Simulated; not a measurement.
# S2CuSc, a composed functional: a self-consistent calculation at fixed positions

Program: an electronic-structure code (development build), plane waves with its own PAW datasets. The cell is strained, with displaced atoms. It was generated, and needn't be a real material.

## Input

Lengths are in Å, energies in eV and positions fractional. Keys for the starting density, mixing and convergence are left out.

```yaml
crystal:
  lattice:
    - [1.781224, 3.220351, -0.012306]
    - [-1.83997, 3.254268, -0.095915]
    - [0.136567, -0.102058, 5.92177]
  atoms:
    - { symbol: S, position: [0.316648, 0.339838, 0.759921] }
    - { symbol: S, position: [0.633126, 0.696901, 0.247209] }
    - { symbol: Cu, position: [0.312502, 0.364235, 0.404623], spin: 1.0 }
    - { symbol: Sc, position: [0.000188, 0.982545, 0.008256] }
kpoints:
  mp_grid: { grid: [4, 3, 2], shift: [0, 0, 0] }
magnetization:
  spin_polarized: true
scf:
  occupations: { method: fermi_dirac }
hamiltonian:
  pseudopotentials: { kind: paw }
  xc: { exchange: pbe, correlation: pbe, exx: { coeff: 0.144 } }
basis:
  ecutwfc: 420
```

## Result

The hybrid ran on the mesh above. Its free energy and density were then corrected to a 6×6×3 mesh, by adding the change that a PBE run showed between the two meshes.

- Free energy: -10570.8477 eV per cell, -2642.7119 eV per atom (its zero depends on the PAW datasets)
- Valence electrons: 42
- k-points at the start of the run: 14
- Spin: collinear, with every site's spin moment under 0.01 μB

Electrons near each atom are the smooth valence density's integral over a sphere (radii in Å: S 1.32, Cu 1.40, Sc 1.40). The spheres may overlap, only waves up to 11 Å⁻¹ are summed, and the values aren't ionic charges.

| Atom | Electrons |
|---|---|
| S 1 | 5.57 |
| S 2 | 5.63 |
| Cu 3 | 18.96 |
| Sc 4 | 9.67 |

Long-wave Fourier components of the smooth valence density, as the integral over the cell of the density times exp(-iG·r), in electrons:

| h k l | d, Å | Re | Im |
|---|---|---|---|
| 0 0 1 | 5.915 | -4.96 | -10.3 |
| 1 1 0 | 3.236 | -3.19 | 14.1 |
| 0 1 0 | 3.181 | -5.86 | -10.2 |
| 1 0 0 | 3.135 | -2.30 | -14.2 |
| 0 0 2 | 2.957 | 6.28 | 13.1 |
| 1 1 -1 | 2.879 | 8.09 | -12.9 |
| 0 1 -1 | 2.870 | 15.3 | 5.02 |
| 1 1 1 | 2.800 | 14.1 | -6.64 |
| 1 0 1 | 2.797 | 6.70 | 14.0 |
| 1 0 -1 | 2.743 | 13.7 | 7.22 |
| 0 1 1 | 2.738 | 11.2 | 13.7 |
| 0 1 -2 | 2.230 | -6.26 | 5.13 |
| 1 1 -2 | 2.220 | 14.4 | 10.3 |
| 1 0 2 | 2.177 | 14.8 | -8.72 |

This state isn't known to be the ground state.
